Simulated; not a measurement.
# Mg2Li2In6, a composed functional: a self-consistent calculation at fixed positions

Program: an electronic-structure code (development build), plane waves with its own PAW datasets. The cell is a known structure type with other elements put in, at an estimated volume. It was generated, and needn't be a real material.

## Input

Lengths are in Å, energies in eV and positions fractional. Keys for the starting density, mixing and convergence are left out.

```yaml
crystal:
  lattice:
    - [3.215088, 5.568695, 0.0]
    - [-3.215088, 5.568695, 0.0]
    - [-3.215088, 1.856227, 5.893262]
  atoms:
    - { symbol: Mg, position: [0.35986, 0.28028, 0.07958] }
    - { symbol: Mg, position: [0.64014, 0.71972, 0.92042] }
    - { symbol: Li, position: [0.1459, 0.7082, 0.4377] }
    - { symbol: Li, position: [0.8541, 0.2918, 0.5623] }
    - { symbol: In, position: [0.5649, 0.21076, 0.73725] }
    - { symbol: In, position: [0.22434, 0.82765, 0.73725] }
    - { symbol: In, position: [0.94801, 0.48709, 0.73725] }
    - { symbol: In, position: [0.4351, 0.78924, 0.26275] }
    - { symbol: In, position: [0.77566, 0.17235, 0.26275] }
    - { symbol: In, position: [0.05199, 0.51291, 0.26275] }
kpoints:
  mp_grid: { grid: [2, 2, 2], shift: [0, 0, 0] }
magnetization:
  spin_polarized: false
scf:
  occupations: { method: fermi_dirac }
hamiltonian:
  pseudopotentials: { kind: paw }
  xc:
    exchange: pbe
    correlation: pbe
    exx: { coeff: 0.243, omega: 0.12 }
basis:
  ecutwfc: 420
```

## Result

The hybrid ran on the mesh above. Its free energy and density were then corrected to a 4×4×3 mesh, by adding the change that a PBE run showed between the two meshes.

- Free energy: -37862.6875 eV per cell, -3786.2687 eV per atom (its zero depends on the PAW datasets)
- Valence electrons: 104
- k-points at the start of the run: 4
- Spin: not polarised

Electrons near each atom are the smooth valence density's integral over a sphere (radii in Å: Mg 1.40, Li 1.40, In 1.40). The spheres may overlap, only waves up to 11 Å⁻¹ are summed, and the values aren't ionic charges.

| Atom | Electrons |
|---|---|
| Mg 1 | 9.27 |
| Mg 2 | 9.27 |
| Li 3 | 3.41 |
| Li 4 | 3.41 |
| In 5 | 11.52 |
| In 6 | 11.52 |
| In 7 | 11.52 |
| In 8 | 11.52 |
| In 9 | 11.52 |
| In 10 | 11.52 |

Long-wave Fourier components of the smooth valence density, as its integral over the cell times exp(-iG·r), in electrons:

| h k l | d, Å | Re | Im |
|---|---|---|---|
| 0 0 1 | 5.893 | 5.58 | 0.00 |
| 0 1 1 | 5.311 | -3.99 | 0.00 |
| 1 0 0 | 5.311 | -3.98 | 0.00 |
| 1 1 0 | 5.311 | -4.00 | 0.00 |
| 0 1 0 | 4.712 | -10.1 | 0.00 |
| 1 0 -1 | 4.712 | -10.1 | 0.00 |
| 1 1 1 | 4.712 | -10.1 | 0.00 |
| 0 1 2 | 3.462 | -13.3 | 0.00 |
| 1 0 1 | 3.462 | -13.3 | 0.00 |
| 1 1 -1 | 3.462 | -13.3 | 0.00 |
| 1 -1 -1 | 3.215 | -4.67 | 0.00 |
| 1 2 1 | 3.215 | -4.67 | 0.00 |
| 2 1 0 | 3.215 | -4.68 | 0.00 |
| 0 1 -1 | 2.985 | 1.69 | 0.00 |

This state isn't known to be the ground state.
